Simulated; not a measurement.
# F8K4As4, revPBE: a self-consistent calculation at fixed positions

Program: an electronic-structure code (development build), plane waves with its own PAW datasets. The cell is a known structure type with other elements put in, then strained and with its atoms displaced. It was generated, and needn't be a real material.

## Input

Lengths are in Å, energies in eV and positions fractional. Keys for the starting density, mixing and convergence are left out.

```yaml
crystal:
  lattice:
    - [7.126664, -0.016365, 0.019358]
    - [-0.017119, 7.492666, -0.005115]
    - [0.014596, -0.003687, 5.410265]
  atoms:
    - { symbol: F, position: [0.267457, 0.064302, 0.252251] }
    - { symbol: F, position: [0.725109, 0.96064, 0.724799] }
    - { symbol: F, position: [0.28596, 0.46077, 0.758862] }
    - { symbol: F, position: [0.722145, 0.5344, 0.25344] }
    - { symbol: K, position: [0.350679, 0.402528, 0.230082] }
    - { symbol: K, position: [0.652302, 0.608513, 0.741789] }
    - { symbol: K, position: [0.388215, 0.109383, 0.726832] }
    - { symbol: K, position: [0.635793, 0.887298, 0.258003] }
    - { symbol: F, position: [0.258861, 0.752416, 0.000278] }
    - { symbol: F, position: [0.737653, 0.247829, 0.497283] }
    - { symbol: F, position: [0.725679, 0.255345, 0.997284] }
    - { symbol: F, position: [0.242666, 0.757362, 0.497908] }
    - { symbol: As, position: [0.133097, 0.87556, 0.278451] }
    - { symbol: As, position: [0.85777, 0.14176, 0.775163] }
    - { symbol: As, position: [0.151926, 0.617842, 0.727125] }
    - { symbol: As, position: [0.871922, 0.376247, 0.262397] }
kpoints:
  mp_grid: { grid: [3, 3, 4], shift: [0.0, 0.0, 0.0] }
magnetization:
  spin_polarized: false
scf:
  occupations: { method: tetrahedron }
  lower_state_search: "off"
hamiltonian:
  pseudopotentials: { kind: paw }
  xc: revpbe
basis:
  ecutwfc: 420
```

## Result

- Free energy: -32068.5675 eV per cell, -2004.2855 eV per atom (its zero depends on the PAW datasets)
- Valence electrons: 152
- k-points at the start of the run: 19
- Spin: not polarised

Electrons near each atom are the smooth valence density's integral over a sphere (radii in Å: F 0.96, K 1.40, As 1.40). The spheres may overlap, only waves up to 11 Å⁻¹ are summed, and the values aren't ionic charges.

| Atom | Electrons |
|---|---|
| F 1 | 6.83 |
| F 2 | 6.86 |
| F 3 | 7.02 |
| F 4 | 6.93 |
| K 5 | 7.88 |
| K 6 | 7.87 |
| K 7 | 7.87 |
| K 8 | 7.87 |
| F 9 | 6.77 |
| F 10 | 6.82 |
| F 11 | 6.86 |
| F 12 | 6.98 |
| As 13 | 15.50 |
| As 14 | 15.45 |
| As 15 | 16.24 |
| As 16 | 15.48 |

Long-wave Fourier components of the smooth valence density, as its integral over the cell times exp(-iG·r), in electrons:

| h k l | d, Å | Re | Im |
|---|---|---|---|
| 0 1 0 | 7.493 | -2.11 | -2.02 |
| 1 0 0 | 7.127 | 9.72 | 0.07 |
| 0 0 1 | 5.410 | -4.84 | -0.35 |
| 1 -1 0 | 5.176 | -34.0 | 0.67 |
| 1 1 0 | 5.152 | 32.2 | 1.29 |
| 0 1 -1 | 4.389 | -2.05 | -3.31 |
| 0 1 1 | 4.383 | -0.87 | -4.56 |
| 1 0 1 | 4.320 | -3.62 | -1.37 |
| 1 0 -1 | 4.298 | -0.88 | 4.82 |
| 1 -1 1 | 3.749 | -28.8 | 0.81 |
| 0 2 0 | 3.746 | 0.73 | -0.08 |
| 1 1 1 | 3.736 | -30.9 | 1.28 |
| 1 -1 -1 | 3.731 | 34.1 | 6.93 |
| 1 1 -1 | 3.725 | 33.6 | -1.54 |

This state isn't known to be the ground state.
